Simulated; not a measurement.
# Ga, r2SCAN: a self-consistent calculation at fixed positions

Program: an electronic-structure code (development build), plane waves with its own PAW datasets. The system is an isolated atom, molecule or cluster in a periodic box.

## Input

Lengths are in Å, energies in eV and positions fractional. Keys for the starting density, mixing and convergence are left out.

```yaml
crystal:
  lattice:
    - [9.284691, 0.0, 0.0]
    - [0.0, 9.478859, 0.0]
    - [0.0, 0.0, 9.608026]
  atoms:
    - { symbol: Ga, position: [0.328556, 0.086969, 0.178223] }
kpoints:
  mp_grid: { grid: [1, 1, 1], shift: [0.0, 0.0, 0.0] }
magnetization:
  spin_polarized: false
scf:
  occupations: { method: fermi_dirac }
  lower_state_search: "off"
hamiltonian:
  pseudopotentials: { kind: paw }
  xc: r2scan
basis:
  ecutwfc: 500
```

## Result

- Free energy: -3787.1304 eV per cell, -3787.1304 eV per atom (its zero depends on the PAW datasets)
- Energy extrapolated to zero smearing: -3786.9952 eV per cell
- Valence electrons: 13
- k-points at the start of the run: 1
- Spin: not polarised

Electrons near each atom are the smooth valence density's integral over a sphere (radii in Å: Ga 1.40). The spheres may overlap, only waves up to 11 Å⁻¹ are summed, and the values aren't ionic charges.

| Atom | Electrons |
|---|---|
| Ga 1 | 11.49 |

Long-wave Fourier components of the smooth valence density, as its integral over the cell times exp(-iG·r), in electrons:

| h k l | d, Å | Re | Im |
|---|---|---|---|
| 0 0 1 | 9.608 | 5.39 | -11.1 |
| 0 1 0 | 9.479 | 10.5 | -6.42 |
| 1 0 0 | 9.285 | -5.84 | -10.9 |
| 0 1 1 | 6.748 | -1.12 | -11.7 |
| 0 1 -1 | 6.748 | 9.91 | 6.40 |
| 1 0 1 | 6.677 | -11.8 | 0.50 |
| 1 0 -1 | 6.677 | 6.90 | -9.55 |
| 1 1 0 | 6.633 | -10.1 | -5.96 |
| 1 -1 0 | 6.633 | 0.62 | -11.8 |
| 1 1 1 | 5.458 | -9.39 | 6.28 |
| 1 1 -1 | 5.458 | 0.90 | -11.3 |
| 1 -1 1 | 5.458 | -9.89 | -5.45 |
| 1 -1 -1 | 5.458 | 10.4 | -4.38 |
| 0 0 2 | 4.804 | -6.76 | -8.55 |

This state isn't known to be the ground state.
